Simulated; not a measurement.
# PdO2Ag2, PBEsol +U with spin-orbit coupling: a self-consistent calculation at fixed positions

Program: an electronic-structure code (development build), plane waves with its own PAW datasets. The cell is strained, with displaced atoms. It was generated, and needn't be a real material.

## Input

Lengths are in Å, energies in eV and positions fractional. Keys for the starting density, mixing and convergence are left out.

```yaml
crystal:
  lattice:
    - [-0.011749, 2.916201, -0.000495]
    - [4.43975, -0.017792, -0.007987]
    - [2.222678, 1.45002, -4.842508]
  atoms:
    - { symbol: Pd, position: [0.96927, 0.018205, 0.988111], spin: 1, spin_axis: [0.40251, 0.26259, -0.87694] }
    - { symbol: O, position: [0.341014, 0.851219, 0.262727] }
    - { symbol: O, position: [0.670227, 0.154269, 0.719231] }
    - { symbol: Ag, position: [0.286639, 0.330065, 0.338752] }
    - { symbol: Ag, position: [0.662854, 0.635279, 0.711172] }
kpoints:
  mp_grid: { grid: [6, 5, 4], shift: [0.5, 0.5, 0.0] }
magnetization:
  noncollinear: true
  spin_orbit: true
scf:
  occupations: { method: fermi_dirac, width: 0.0241 }
hamiltonian:
  pseudopotentials: { kind: paw_fr }
  xc: pbesol
  hubbard:
    projectors: all-electron-ortho-atomic
    sites: [{ species: Pd, l: d, u: 2.89, j: 0.75 }]
basis:
  ecutwfc: 420
```

## Result

- Free energy: -23073.5707 eV per cell, -4614.7141 eV per atom (its zero depends on the PAW datasets)
- Energy extrapolated to zero smearing: -23073.5706 eV per cell
- Valence electrons: 68
- k-points at the start of the run: 120
- Spin: spinor wavefunctions, with every site's spin moment under 0.01 μB

Electrons near each atom are the smooth valence density's integral over a sphere (radii in Å: Pd 1.40, O 0.95, Ag 1.40). The spheres may overlap, only waves up to 11 Å⁻¹ are summed, and the values aren't ionic charges.

| Atom | Electrons |
|---|---|
| Pd 1 | 18.09 |
| O 2 | 5.64 |
| O 3 | 5.75 |
| Ag 4 | 18.10 |
| Ag 5 | 18.10 |

Eigenvalues of the Hubbard occupation matrices (spin and orbital together):

- Pd 1 4d: 0.53 0.53 0.88 0.88 0.99 0.99 0.99 0.99 0.99 0.99

Long-wave Fourier components of the smooth valence density, as its integral over the cell times exp(-iG·r), in electrons:

| h k l | d, Å | Re | Im |
|---|---|---|---|
| 0 0 1 | 4.838 | 1.18 | 2.94 |
| 0 1 1 | 4.041 | 5.35 | 0.48 |
| 0 1 0 | 4.030 | 2.52 | -3.54 |
| 1 0 1 | 2.792 | -12.8 | 2.75 |
| 1 0 0 | 2.792 | -2.45 | 0.79 |
| 0 1 2 | 2.614 | 25.9 | -4.77 |
| 0 1 -1 | 2.605 | 24.3 | 4.38 |
| 1 -1 0 | 2.446 | 22.4 | 4.07 |
| 1 1 1 | 2.428 | 22.9 | 3.72 |
| 0 0 2 | 2.419 | -11.5 | 5.16 |
| 0 2 1 | 2.220 | 34.1 | 0.04 |
| 1 -1 -1 | 2.185 | -1.12 | -0.41 |
| 1 -1 1 | 2.182 | 4.90 | 3.48 |
| 1 1 2 | 2.172 | 2.96 | 2.00 |

This state isn't known to be the ground state.
